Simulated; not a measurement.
# SnF3, r2SCAN: a self-consistent calculation at fixed positions

Program: an electronic-structure code (development build), plane waves with its own PAW datasets. The system is an isolated atom, molecule or cluster in a periodic box.

## Input

Lengths are in Å, energies in eV and positions fractional. Keys for the starting density, mixing and convergence are left out.

```yaml
crystal:
  lattice:
    - [14.40869, 0.0, 0.0]
    - [0.0, 12.896773, 0.0]
    - [0.0, 0.0, 14.522812]
  atoms:
    - { symbol: Sn, position: [0.510081582, 0.509687722, 0.51733261] }
    - { symbol: F, position: [0.601465322, 0.536048889, 0.60459706] }
    - { symbol: F, position: [0.398534678, 0.445255771, 0.551476113] }
    - { symbol: F, position: [0.528745594, 0.554744229, 0.39540294] }
kpoints:
  mp_grid: { grid: [1, 1, 1], shift: [0.0, 0.0, 0.0] }
magnetization:
  spin_polarized: true
scf:
  occupations: { method: fermi_dirac, width: 0.0303 }
hamiltonian:
  pseudopotentials: { kind: paw }
  xc: r2scan
basis:
  ecutwfc: 500
```

## Result

- Free energy: -8465.8472 eV per cell, -2116.4618 eV per atom (its zero depends on the PAW datasets)
- Energy extrapolated to zero smearing: -8465.8472 eV per cell
- Valence electrons: 35
- k-points at the start of the run: 1
- Spin: collinear
- Total spin moment of the cell: about -1.0 μB

Electrons near each atom are the smooth valence density's integral over a sphere (radii in Å: Sn 1.40, F 0.96). The spheres may overlap, only waves up to 11 Å⁻¹ are summed, and the values aren't ionic charges. The spin moments are the program's own, from other spheres that don't overlap.

| Atom | Electrons | Spin moment, μB |
|---|---|---|
| Sn 1 | 12.82 | -0.07 |
| F 2 | 6.74 | -0.12 |
| F 3 | 6.73 | -0.13 |
| F 4 | 6.73 | -0.13 |

Long-wave Fourier components of the smooth valence density, as its integral over the cell times exp(-iG·r), in electrons:

| h k l | d, Å | Re | Im |
|---|---|---|---|
| 0 0 1 | 14.523 | -30.9 | 3.67 |
| 1 0 0 | 14.409 | -31.4 | 2.11 |
| 0 1 0 | 12.897 | -33.2 | 2.37 |
| 1 0 1 | 10.229 | 27.2 | -3.50 |
| 1 0 -1 | 10.229 | 28.3 | 1.24 |
| 0 1 1 | 9.643 | 30.5 | -5.21 |
| 0 1 -1 | 9.643 | 28.2 | 1.99 |
| 1 1 0 | 9.610 | 26.9 | -4.57 |
| 1 -1 0 | 9.610 | 32.7 | 0.32 |
| 1 1 1 | 8.014 | -24.5 | 4.53 |
| 1 1 -1 | 8.014 | -23.4 | 1.34 |
| 1 -1 1 | 8.014 | -27.1 | 2.57 |
| 1 -1 -1 | 8.014 | -30.7 | -3.69 |
| 0 0 2 | 7.261 | 20.6 | -6.73 |

This state isn't known to be the ground state.
